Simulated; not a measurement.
# SiGe, LDA with spin-orbit coupling: a self-consistent calculation at fixed positions

Program: an electronic-structure code (development build), plane waves with its own PAW datasets. The cell is a known structure type with other elements put in, at an estimated volume, with no exact symmetry. It was generated, and needn't be a real material.

## Input

Lengths are in Å, energies in eV and positions fractional. Keys for the starting density, mixing and convergence are left out.

```yaml
crystal:
  lattice:
    - [0.11090195, 2.46748732, 2.5474312]
    - [2.69015186, 0.0770784, 2.58125376]
    - [2.65713044, 2.46828946, 0.11009882]
  atoms:
    - { symbol: Si, position: [0.006278, 0.999745, 0.984909] }
    - { symbol: Ge, position: [0.237635, 0.251107, 0.275874] }
kpoints:
  mp_grid: { grid: [6, 6, 6], shift: [0.5, 0.5, 0.5] }
magnetization:
  noncollinear: true
  spin_orbit: true
scf:
  occupations: { method: fermi_dirac }
hamiltonian:
  pseudopotentials: { kind: paw_fr }
  xc: lda
basis:
  ecutwfc: 420
```

## Result

- Free energy: -4823.0231 eV per cell, -2411.5116 eV per atom (its zero depends on the PAW datasets)
- Energy extrapolated to zero smearing: -4823.0202 eV per cell
- Valence electrons: 18
- k-points at the start of the run: 108
- Spin: spinor wavefunctions, with every site's spin moment under 0.01 μB

Electrons near each atom are the smooth valence density's integral over a sphere (radii in Å: Si 1.40, Ge 1.40). The spheres may overlap, only waves up to 11 Å⁻¹ are summed, and the values aren't ionic charges.

| Atom | Electrons |
|---|---|
| Si 1 | 4.27 |
| Ge 2 | 13.93 |

Long-wave Fourier components of the smooth valence density, as its integral over the cell times exp(-iG·r), in electrons:

| h k l | d, Å | Re | Im |
|---|---|---|---|
| 1 1 1 | 3.018 | 2.07 | 9.86 |
| 0 1 0 | 2.894 | 0.97 | -9.58 |
| 1 0 0 | 2.852 | 1.72 | -9.50 |
| 0 0 1 | 2.849 | -0.55 | -9.28 |
| 0 1 1 | 2.614 | -8.12 | 1.60 |
| 1 1 0 | 2.506 | -8.08 | -0.63 |
| 1 0 1 | 2.428 | -7.96 | 0.78 |
| 1 2 1 | 1.861 | 6.79 | -0.68 |
| 1 1 2 | 1.806 | 6.35 | -1.69 |
| 2 1 1 | 1.770 | 6.50 | -0.09 |
| 1 0 -1 | 1.761 | 6.16 | 1.57 |
| 1 -1 0 | 1.753 | 6.35 | 0.55 |
| 0 1 -1 | 1.718 | 6.10 | 1.00 |
| 1 2 2 | 1.603 | -1.79 | -5.68 |

This state isn't known to be the ground state.
